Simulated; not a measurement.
# Cr2F6, PBE +U: a self-consistent calculation at fixed positions

Program: an electronic-structure code (development build), plane waves with its own PAW datasets. The cell is a known structure type with other elements put in, at an estimated volume. It was generated, and needn't be a real material.

## Input

Lengths are in Å, energies in eV and positions fractional. Keys for the starting density, mixing and convergence are left out.

```yaml
crystal:
  lattice:
    - [3.85539556, 0.0, 0.0]
    - [0.0, 3.85539556, 0.0]
    - [0.0, 0.0, 7.71079111]
  atoms:
    - { symbol: Cr, position: [0.0, 0.0, 0.0], spin: 3.0 }
    - { symbol: Cr, position: [0.0, 0.0, 0.5], spin: -3.0 }
    - { symbol: F, position: [0.5, 0.0, 0.0] }
    - { symbol: F, position: [0.5, 0.0, 0.5] }
    - { symbol: F, position: [0.0, 0.5, 0.0] }
    - { symbol: F, position: [0.0, 0.5, 0.5] }
    - { symbol: F, position: [0.0, 0.0, 0.25] }
    - { symbol: F, position: [0.0, 0.0, 0.75] }
kpoints:
  mp_grid: { grid: [5, 5, 3], shift: [0.5, 0.5, 0.0] }
magnetization:
  spin_polarized: true
scf:
  occupations: { method: gaussian, width: 0.0667 }
hamiltonian:
  pseudopotentials: { kind: paw }
  xc: pbe
  hubbard:
    projectors: all-electron-ortho-atomic
    sites: [{ species: Cr, l: d, u_eff: 4.66 }]
basis:
  ecutwfc: 420
```

## Result

- Free energy: -11605.3205 eV per cell, -1450.6651 eV per atom (its zero depends on the PAW datasets)
- Energy extrapolated to zero smearing: -11605.3205 eV per cell
- Valence electrons: 70
- k-points at the start of the run: 12
- Spin: collinear
- Total spin moment of the cell: about 0.0 μB

Electrons near each atom are the smooth valence density's integral over a sphere (radii in Å: Cr 1.40, F 0.96). The spheres may overlap, only waves up to 11 Å⁻¹ are summed, and the values aren't ionic charges. The spin moments are the program's own, from other spheres that don't overlap.

| Atom | Electrons | Spin moment, μB |
|---|---|---|
| Cr 1 | 13.92 | 2.42 |
| Cr 2 | 13.92 | -2.42 |
| F 3 | 6.76 | 0.01 |
| F 4 | 6.76 | -0.01 |
| F 5 | 6.76 | 0.01 |
| F 6 | 6.76 | -0.01 |
| F 7 | 6.76 | 0.00 |
| F 8 | 6.76 | 0.00 |

Long-wave Fourier components of the smooth valence density, as the integral over the cell of the density times exp(-iG·r), in electrons:

| h k l | d, Å | Re | Im |
|---|---|---|---|
| 0 1 0 | 3.855 | 32.8 | 0.00 |
| 1 0 0 | 3.855 | 32.8 | 0.00 |
| 0 0 2 | 3.855 | 32.8 | 0.00 |
| 1 1 0 | 2.726 | 6.72 | 0.00 |
| 1 -1 0 | 2.726 | 6.72 | 0.00 |
| 0 1 2 | 2.726 | 6.72 | 0.00 |
| 0 1 -2 | 2.726 | 6.72 | 0.00 |
| 1 0 2 | 2.726 | 6.72 | 0.00 |
| 1 0 -2 | 2.726 | 6.72 | 0.00 |
| 1 1 2 | 2.226 | -12.0 | 0.00 |
| 1 1 -2 | 2.226 | -12.0 | 0.00 |
| 1 -1 2 | 2.226 | -12.0 | 0.00 |
| 1 -1 -2 | 2.226 | -12.0 | 0.00 |
| 0 2 0 | 1.928 | 35.7 | 0.00 |

This state isn't known to be the ground state.
